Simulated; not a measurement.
# TbHg3, r2SCAN: a self-consistent calculation at fixed positions

Program: an electronic-structure code (development build), plane waves with its own PAW datasets. The cell is a known structure type with other elements put in, then strained and with its atoms displaced. It was generated, and needn't be a real material.

## Input

Lengths are in Å, energies in eV and positions fractional. Keys for the starting density, mixing and convergence are left out.

```yaml
crystal:
  lattice:
    - [4.603923, -0.003624, 0.001769]
    - [-0.003624, 4.597393, -0.007845]
    - [0.001769, -0.007845, 4.578746]
  atoms:
    - { symbol: Tb, position: [0.05021, 0.072686, 0.945928] }
    - { symbol: Hg, position: [0.042697, 0.547207, 0.549551] }
    - { symbol: Hg, position: [0.461195, 0.957606, 0.557506] }
    - { symbol: Hg, position: [0.448243, 0.478741, 0.000664] }
kpoints:
  mp_grid: { grid: [4, 4, 4], shift: [0.5, 0.5, 0.0] }
magnetization:
  spin_polarized: false
scf:
  occupations: { method: fermi_dirac, width: 0.0147 }
  lower_state_search: standard
hamiltonian:
  pseudopotentials: { kind: paw }
  xc: r2scan
basis:
  ecutwfc: 500
```

## Result

- Free energy: -51434.4958 eV per cell, -12858.6239 eV per atom (its zero depends on the PAW datasets)
- Energy extrapolated to zero smearing: -51434.4934 eV per cell
- Valence electrons: 79
- k-points at the start of the run: 32
- Spin: not polarised

Electrons near each atom are the smooth valence density's integral over a sphere (radii in Å: Tb 1.40, Hg 1.40). The spheres may overlap, only waves up to 11 Å⁻¹ are summed, and the values aren't ionic charges.

| Atom | Electrons |
|---|---|
| Tb 1 | 16.95 |
| Hg 2 | 18.74 |
| Hg 3 | 18.75 |
| Hg 4 | 18.74 |

Long-wave Fourier components of the smooth valence density, as its integral over the cell times exp(-iG·r), in electrons:

| h k l | d, Å | Re | Im |
|---|---|---|---|
| 1 0 0 | 4.604 | -1.30 | -18.0 |
| 0 1 0 | 4.597 | -2.56 | 0.19 |
| 0 0 1 | 4.579 | -0.35 | 15.6 |
| 1 -1 0 | 3.256 | -1.43 | 4.08 |
| 1 1 0 | 3.251 | -2.21 | -2.06 |
| 0 1 -1 | 3.250 | -2.11 | -18.3 |
| 1 0 1 | 3.248 | 1.67 | 1.82 |
| 1 0 -1 | 3.245 | -5.28 | -4.88 |
| 0 1 1 | 3.239 | -3.37 | -9.43 |
| 1 -1 1 | 2.657 | 41.3 | -0.36 |
| 1 1 -1 | 2.653 | 32.5 | 1.46 |
| 1 -1 -1 | 2.650 | 42.2 | 7.57 |
| 1 1 1 | 2.648 | 37.6 | -6.38 |
| 2 0 0 | 2.302 | 31.4 | -0.06 |

This state isn't known to be the ground state.
